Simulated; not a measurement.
# Cu4FeSi2S7, PBE: a self-consistent calculation at fixed positions

Program: an electronic-structure code (development build), plane waves with its own PAW datasets. The cell is a known structure type with other elements put in, then strained and with its atoms displaced. It was generated, and needn't be a real material.

## Input

Lengths are in Å, energies in eV and positions fractional. Keys for the starting density, mixing and convergence are left out.

```yaml
crystal:
  lattice:
    - [-0.038552, 5.240292, 0.031189]
    - [5.655332, -2.662376, 0.15241]
    - [0.970062, -0.057034, -8.113311]
  atoms:
    - { symbol: Cu, position: [0.851939, 0.282396, 0.06804] }
    - { symbol: Cu, position: [0.557686, 0.71135, 0.94273] }
    - { symbol: Cu, position: [0.409102, 0.417832, 0.363114] }
    - { symbol: Cu, position: [0.995188, 0.576944, 0.637697] }
    - { symbol: Fe, position: [0.722089, 0.000684, 0.507638] }
    - { symbol: Si, position: [0.166283, 0.853135, 0.212823] }
    - { symbol: Si, position: [0.30963, 0.150562, 0.787475] }
    - { symbol: S, position: [0.971395, 0.989968, 0.001492] }
    - { symbol: S, position: [0.524234, 0.136466, 0.286088] }
    - { symbol: S, position: [0.382117, 0.863681, 0.722359] }
    - { symbol: S, position: [0.230235, 0.575953, 0.148035] }
    - { symbol: S, position: [0.666099, 0.427402, 0.847043] }
    - { symbol: S, position: [0.819841, 0.717915, 0.417697] }
    - { symbol: S, position: [0.113489, 0.295397, 0.580411] }
kpoints:
  mp_grid: { grid: [4, 3, 3], shift: [0.5, 0.0, 0.0] }
magnetization:
  spin_polarized: false
scf:
  occupations: { method: fermi_dirac }
  lower_state_search: "off"
hamiltonian:
  pseudopotentials: { kind: paw }
  xc: pbe
basis:
  ecutwfc: 420
```

## Result

- Free energy: -38571.4609 eV per cell, -2755.1043 eV per atom (its zero depends on the PAW datasets)
- Energy extrapolated to zero smearing: -38571.2974 eV per cell
- Valence electrons: 142
- k-points at the start of the run: 18
- Spin: not polarised

Electrons near each atom are the smooth valence density's integral over a sphere (radii in Å: Cu 1.40, Fe 1.40, Si 1.40, S 1.32). The spheres may overlap, only waves up to 11 Å⁻¹ are summed, and the values aren't ionic charges.

| Atom | Electrons |
|---|---|
| Cu 1 | 18.85 |
| Cu 2 | 18.90 |
| Cu 3 | 18.93 |
| Cu 4 | 18.98 |
| Fe 5 | 15.83 |
| Si 6 | 4.01 |
| Si 7 | 3.96 |
| S 8 | 5.54 |
| S 9 | 5.63 |
| S 10 | 5.63 |
| S 11 | 5.75 |
| S 12 | 5.68 |
| S 13 | 5.54 |
| S 14 | 5.61 |

Long-wave Fourier components of the smooth valence density, as its integral over the cell times exp(-iG·r), in electrons:

| h k l | d, Å | Re | Im |
|---|---|---|---|
| 0 0 1 | 8.138 | -3.56 | -0.31 |
| 0 1 0 | 5.616 | -20.6 | -0.27 |
| 0 1 1 | 4.827 | -20.8 | 1.26 |
| 1 -1 0 | 4.773 | -5.87 | 22.0 |
| 1 0 0 | 4.724 | -4.91 | 19.4 |
| 0 1 -1 | 4.441 | 20.0 | 1.06 |
| 1 -1 -1 | 4.208 | -8.12 | 21.2 |
| 1 0 1 | 4.133 | -8.30 | 19.9 |
| 0 0 2 | 4.069 | 25.9 | -2.50 |
| 1 0 -1 | 4.040 | -0.48 | -2.35 |
| 1 -1 1 | 4.032 | 0.27 | -2.58 |
| 0 1 2 | 3.444 | 4.08 | 0.78 |
| 1 -1 -2 | 3.175 | 5.57 | -16.5 |
| 0 1 -2 | 3.164 | 16.4 | 2.04 |

This state isn't known to be the ground state.
